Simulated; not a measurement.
# Bi2H, PBE: a self-consistent calculation at fixed positions

Program: an electronic-structure code (development build), plane waves with its own PAW datasets. The cell is a known structure type with other elements put in, at an estimated volume. It was generated, and needn't be a real material.

## Input

Lengths are in Å, energies in eV and positions fractional. Keys for the starting density, mixing and convergence are left out.

```yaml
crystal:
  lattice:
    - [0.0, 3.744827, 0.0]
    - [3.744827, 0.0, 0.0]
    - [1.872413, 1.872413, -4.620124]
  atoms:
    - { symbol: Bi, position: [0.3333, 0.3333, 0.3334] }
    - { symbol: Bi, position: [0.6667, 0.6667, 0.6666] }
    - { symbol: H, position: [0.0, 0.0, 0.0] }
kpoints:
  mp_grid: { grid: [5, 5, 4], shift: [0.5, 0.5, 0.5] }
magnetization:
  spin_polarized: false
scf:
  occupations: { method: fermi_dirac, width: 0.0338 }
  lower_state_search: "off"
hamiltonian:
  pseudopotentials: { kind: paw }
  xc: pbe
basis:
  ecutwfc: 420
```

## Result

- Free energy: -24806.6528 eV per cell, -8268.8843 eV per atom (its zero depends on the PAW datasets)
- Energy extrapolated to zero smearing: -24806.6453 eV per cell
- Valence electrons: 31
- k-points at the start of the run: 30
- Spin: not polarised

Electrons near each atom are the smooth valence density's integral over a sphere (radii in Å: Bi 1.40, H 0.66). The spheres may overlap, only waves up to 11 Å⁻¹ are summed, and the values aren't ionic charges.

| Atom | Electrons |
|---|---|
| Bi 1 | 12.85 |
| Bi 2 | 12.85 |
| H 3 | 0.52 |

Long-wave Fourier components of the smooth valence density, as its integral over the cell times exp(-iG·r), in electrons:

| h k l | d, Å | Re | Im |
|---|---|---|---|
| 0 0 1 | 4.620 | -10.2 | 0.00 |
| 0 1 0 | 3.471 | -8.26 | 0.00 |
| 0 1 1 | 3.471 | -8.26 | 0.00 |
| 1 0 0 | 3.471 | -8.26 | 0.00 |
| 1 0 1 | 3.471 | -8.26 | 0.00 |
| 1 1 1 | 2.648 | 14.2 | 0.00 |
| 1 -1 0 | 2.648 | 14.2 | 0.00 |
| 0 1 -1 | 2.379 | 12.2 | 0.00 |
| 1 0 -1 | 2.379 | 12.2 | 0.00 |
| 0 1 2 | 2.379 | 12.2 | 0.00 |
| 1 0 2 | 2.379 | 12.2 | 0.00 |
| 0 0 2 | 2.310 | -4.94 | 0.00 |
| 1 1 0 | 2.297 | -5.01 | 0.00 |
| 1 1 2 | 2.297 | -5.00 | 0.00 |

This state isn't known to be the ground state.
